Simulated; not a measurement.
# Na, a composed functional: a self-consistent calculation at fixed positions

Program: an electronic-structure code (development build), plane waves with its own PAW datasets. The cell is a known structure type with other elements put in, at an estimated volume. It was generated, and needn't be a real material.

## Input

Lengths are in Å, energies in eV and positions fractional. Keys for the starting density, mixing and convergence are left out.

```yaml
crystal:
  lattice:
    - [0.0, 2.666166, 2.666166]
    - [2.666166, 0.0, 2.666166]
    - [2.666166, 2.666166, 0.0]
  atoms:
    - { symbol: Na, position: [0.0, 0.0, 0.0] }
kpoints:
  mp_grid: { grid: [6, 6, 6], shift: [0.0, 0.0, 0.0] }
magnetization:
  spin_polarized: false
scf:
  occupations: { method: cold, width: 0.2648 }
  lower_state_search: "off"
hamiltonian:
  pseudopotentials: { kind: paw }
  xc: { exchange: b88, correlation: pbe }
basis:
  ecutwfc: 420
```

## Result

- Free energy: -1488.4096 eV per cell, -1488.4096 eV per atom (its zero depends on the PAW datasets)
- Energy extrapolated to zero smearing: -1488.4102 eV per cell
- Valence electrons: 9
- k-points at the start of the run: 16
- Spin: not polarised

Electrons near each atom are the smooth valence density's integral over a sphere (radii in Å: Na 1.40). The spheres may overlap, only waves up to 11 Å⁻¹ are summed, and the values aren't ionic charges.

| Atom | Electrons |
|---|---|
| Na 1 | 8.21 |

Long-wave Fourier components of the smooth valence density, as its integral over the cell times exp(-iG·r), in electrons:

| h k l | d, Å | Re | Im |
|---|---|---|---|
| 0 0 1 | 3.079 | 6.69 | 0.00 |
| 0 1 0 | 3.079 | 6.69 | 0.00 |
| 1 0 0 | 3.079 | 6.69 | 0.00 |
| 1 1 1 | 3.079 | 6.69 | 0.00 |
| 0 1 1 | 2.666 | 6.32 | 0.00 |
| 1 0 1 | 2.666 | 6.32 | 0.00 |
| 1 1 0 | 2.666 | 6.32 | 0.00 |
| 1 1 2 | 1.885 | 5.10 | 0.00 |
| 1 -1 0 | 1.885 | 5.10 | 0.00 |
| 0 1 -1 | 1.885 | 5.10 | 0.00 |
| 1 0 -1 | 1.885 | 5.10 | 0.00 |
| 1 2 1 | 1.885 | 5.10 | 0.00 |
| 2 1 1 | 1.885 | 5.10 | 0.00 |
| 1 -1 1 | 1.608 | 4.35 | 0.00 |

This state isn't known to be the ground state.
